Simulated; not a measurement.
# Sb2Li5, a composed functional: a self-consistent calculation at fixed positions

Program: an electronic-structure code (development build), plane waves with its own PAW datasets. The cell is a crystal's, with a point defect. It was generated, and needn't be a real material.

## Input

Lengths are in Å, energies in eV and positions fractional. Keys for the starting density, mixing and convergence are left out.

```yaml
crystal:
  lattice:
    - [4.578655, -2.0e-06, -7.4e-05]
    - [-2.289329, 3.96542, -0.000107]
    - [-0.000131, -0.000294, 8.093435]
  atoms:
    - { symbol: Sb, position: [0.410493, 0.715374, 0.20284] }
    - { symbol: Sb, position: [0.683997, 0.352034, 0.744976] }
    - { symbol: Li, position: [0.972023, 0.954649, 0.245924] }
    - { symbol: Li, position: [0.344263, 0.667923, 0.601154] }
    - { symbol: Li, position: [0.630049, 0.300699, 0.05165] }
    - { symbol: Li, position: [0.345632, 0.705223, 0.930678] }
    - { symbol: Li, position: [0.607572, 0.301771, 0.439459] }
kpoints:
  mp_grid: { grid: [5, 5, 3], shift: [0.0, 0.0, 0.5] }
magnetization:
  spin_polarized: false
scf:
  occupations: { method: cold, width: 0.0113 }
  lower_state_search: "off"
hamiltonian:
  pseudopotentials: { kind: paw }
  xc: { exchange: r2scan, correlation: pbe }
basis:
  ecutwfc: 500
```

## Result

- Free energy: -14026.0666 eV per cell, -2003.7238 eV per atom (its zero depends on the PAW datasets)
- Energy extrapolated to zero smearing: -14026.0666 eV per cell
- Valence electrons: 45
- k-points at the start of the run: 38
- Spin: not polarised

Electrons near each atom are the smooth valence density's integral over a sphere (radii in Å: Sb 1.40, Li 1.40). The spheres may overlap, only waves up to 11 Å⁻¹ are summed, and the values aren't ionic charges.

| Atom | Electrons |
|---|---|
| Sb 1 | 13.35 |
| Sb 2 | 13.15 |
| Li 3 | 2.92 |
| Li 4 | 2.57 |
| Li 5 | 2.86 |
| Li 6 | 2.98 |
| Li 7 | 2.67 |

Long-wave Fourier components of the smooth valence density, as its integral over the cell times exp(-iG·r), in electrons:

| h k l | d, Å | Re | Im |
|---|---|---|---|
| 0 0 1 | 8.093 | 4.07 | -1.23 |
| 0 0 2 | 4.047 | -17.1 | -7.28 |
| 0 1 0 | 3.965 | -9.80 | 2.44 |
| 1 -1 0 | 3.965 | -11.0 | 0.28 |
| 1 0 0 | 3.965 | -17.1 | 3.95 |
| 0 1 -1 | 3.561 | -15.2 | 9.73 |
| 1 0 -1 | 3.561 | 9.19 | -3.95 |
| 1 -1 1 | 3.561 | 13.3 | -1.04 |
| 0 1 1 | 3.561 | 15.0 | -2.76 |
| 1 -1 -1 | 3.561 | -16.4 | 7.28 |
| 1 0 1 | 3.561 | -13.8 | 0.30 |
| 0 1 -2 | 2.832 | -1.19 | -3.30 |
| 1 0 -2 | 2.832 | 6.86 | -7.81 |
| 1 -1 2 | 2.832 | 7.19 | 1.54 |

This state isn't known to be the ground state.
